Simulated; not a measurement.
# La4Ni2O8, PBE: a self-consistent calculation at fixed positions

Program: an electronic-structure code (development build), plane waves with its own PAW datasets. The cell is strained, with displaced atoms. It was generated, and needn't be a real material.

## Input

Lengths are in Å, energies in eV and positions fractional. Keys for the starting density, mixing and convergence are left out.

```yaml
crystal:
  lattice:
    - [-5.439955, -0.091177, -0.03209]
    - [-0.092777, -5.616841, 0.004941]
    - [2.756862, 0.040007, 6.184352]
  atoms:
    - { symbol: La, position: [0.342904, 0.02341, 0.715877] }
    - { symbol: La, position: [0.887534, 0.498039, 0.731601] }
    - { symbol: La, position: [0.64121, 0.986036, 0.270213] }
    - { symbol: La, position: [0.122317, 0.527965, 0.291585] }
    - { symbol: Ni, position: [0.009078, 0.98029, 0.997547] }
    - { symbol: Ni, position: [0.499773, 0.520845, 0.996517] }
    - { symbol: O, position: [0.766871, 0.756324, 0.982272] }
    - { symbol: O, position: [0.756432, 0.256231, 0.035033] }
    - { symbol: O, position: [0.254306, 0.263266, 0.025712] }
    - { symbol: O, position: [0.254582, 0.750869, 0.988249] }
    - { symbol: O, position: [0.178815, 0.955971, 0.377784] }
    - { symbol: O, position: [0.701913, 0.542036, 0.365967] }
    - { symbol: O, position: [0.816009, 0.047868, 0.632087] }
    - { symbol: O, position: [0.32315, 0.45636, 0.643253] }
kpoints:
  mp_grid: { grid: [4, 3, 3], shift: [0.5, 0.5, 0.0] }
magnetization:
  spin_polarized: false
scf:
  occupations: { method: cold, width: 0.294 }
  lower_state_search: "off"
hamiltonian:
  pseudopotentials: { kind: paw }
  xc: pbe
basis:
  ecutwfc: 420
```

## Result

- Free energy: -41234.3350 eV per cell, -2945.3096 eV per atom (its zero depends on the PAW datasets)
- Energy extrapolated to zero smearing: -41234.3625 eV per cell
- Valence electrons: 128
- k-points at the start of the run: 18
- Spin: not polarised

Electrons near each atom are the smooth valence density's integral over a sphere (radii in Å: La 1.40, Ni 1.38, O 0.95). The spheres may overlap, only waves up to 11 Å⁻¹ are summed, and the values aren't ionic charges.

| Atom | Electrons |
|---|---|
| La 1 | 8.36 |
| La 2 | 8.30 |
| La 3 | 8.31 |
| La 4 | 8.34 |
| Ni 5 | 18.28 |
| Ni 6 | 18.24 |
| O 7 | 5.75 |
| O 8 | 5.67 |
| O 9 | 5.67 |
| O 10 | 5.79 |
| O 11 | 5.69 |
| O 12 | 5.64 |
| O 13 | 5.63 |
| O 14 | 5.67 |

Long-wave Fourier components of the smooth valence density, as its integral over the cell times exp(-iG·r), in electrons:

| h k l | d, Å | Re | Im |
|---|---|---|---|
| 0 0 1 | 6.168 | 34.6 | 0.06 |
| 0 1 0 | 5.614 | -0.46 | 4.75 |
| 1 0 -1 | 4.998 | -3.41 | -0.28 |
| 1 0 0 | 4.954 | 3.17 | -1.29 |
| 0 1 1 | 4.156 | 3.19 | 3.54 |
| 0 1 -1 | 4.148 | -4.54 | 4.14 |
| 1 1 -1 | 3.789 | 23.8 | -0.15 |
| 1 1 0 | 3.773 | 22.2 | 0.43 |
| 1 -1 -1 | 3.679 | 24.1 | -2.31 |
| 1 -1 0 | 3.659 | 22.4 | -1.97 |
| 1 0 -2 | 3.299 | -0.19 | -3.18 |
| 1 0 1 | 3.261 | 1.43 | -0.32 |
| 0 0 2 | 3.084 | 27.4 | -0.14 |
| 1 1 -2 | 2.867 | 24.1 | -0.94 |

This state isn't known to be the ground state.
